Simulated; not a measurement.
# ReS6Sr2Ti, r2SCAN: a self-consistent calculation at fixed positions

Program: an electronic-structure code (development build), plane waves with its own PAW datasets. The cell is a known structure type with other elements put in, at an estimated volume. It was generated, and needn't be a real material.

## Input

Lengths are in Å, energies in eV and positions fractional. Keys for the starting density, mixing and convergence are left out.

```yaml
crystal:
  lattice:
    - [0.0, 6.49881053, 0.0]
    - [6.49881053, 0.0, 0.0]
    - [3.24940577, 3.24940577, -4.66298559]
  atoms:
    - { symbol: Re, position: [0.5, 0.5, 0.0] }
    - { symbol: S, position: [0.257, 0.257, 0.486] }
    - { symbol: S, position: [0.743, 0.743, 0.514] }
    - { symbol: S, position: [0.2238, 0.2934, 0.0] }
    - { symbol: S, position: [0.2934, 0.7762, 0.0] }
    - { symbol: S, position: [0.7762, 0.7066, 0.0] }
    - { symbol: S, position: [0.7066, 0.2238, 0.0] }
    - { symbol: Sr, position: [0.75, 0.25, 0.5] }
    - { symbol: Sr, position: [0.25, 0.75, 0.5] }
    - { symbol: Ti, position: [0.0, 0.0, 0.0] }
kpoints:
  mp_grid: { grid: [4, 4, 4], shift: [0.0, 0.0, 0.5] }
magnetization:
  spin_polarized: false
scf:
  occupations: { method: fermi_dirac, width: 0.0301 }
  lower_state_search: "off"
hamiltonian:
  pseudopotentials: { kind: paw }
  xc: r2scan
basis:
  ecutwfc: 500
```

## Result

- Free energy: -25943.2446 eV per cell, -2594.3245 eV per atom (its zero depends on the PAW datasets)
- Energy extrapolated to zero smearing: -25943.2277 eV per cell
- Valence electrons: 83
- k-points at the start of the run: 12
- Spin: not polarised

Electrons near each atom are the smooth valence density's integral over a sphere (radii in Å: Re 1.40, S 1.32, Sr 1.40, Ti 1.40). The spheres may overlap, only waves up to 11 Å⁻¹ are summed, and the values aren't ionic charges.

| Atom | Electrons |
|---|---|
| Re 1 | 14.36 |
| S 2 | 5.60 |
| S 3 | 5.60 |
| S 4 | 5.62 |
| S 5 | 5.62 |
| S 6 | 5.62 |
| S 7 | 5.62 |
| Sr 8 | 7.98 |
| Sr 9 | 7.98 |
| Ti 10 | 11.08 |

Long-wave Fourier components of the smooth valence density, as its integral over the cell times exp(-iG·r), in electrons:

| h k l | d, Å | Re | Im |
|---|---|---|---|
| 0 1 0 | 5.332 | -3.59 | 0.00 |
| 0 1 1 | 5.332 | -3.59 | 0.00 |
| 1 0 0 | 5.332 | -3.59 | 0.00 |
| 1 0 1 | 5.332 | -3.59 | 0.00 |
| 0 0 1 | 4.663 | 15.8 | 0.00 |
| 1 1 1 | 4.595 | 14.9 | 0.00 |
| 1 -1 0 | 4.595 | 14.9 | 0.00 |
| 1 1 0 | 3.273 | 20.0 | 0.00 |
| 1 1 2 | 3.273 | 20.0 | 0.00 |
| 1 -1 1 | 3.273 | 20.0 | 0.00 |
| 1 -1 -1 | 3.273 | 20.0 | 0.00 |
| 0 2 1 | 3.249 | 21.7 | 0.00 |
| 2 0 1 | 3.249 | 21.7 | 0.00 |
| 0 1 2 | 2.804 | -0.72 | 0.00 |

This state isn't known to be the ground state.
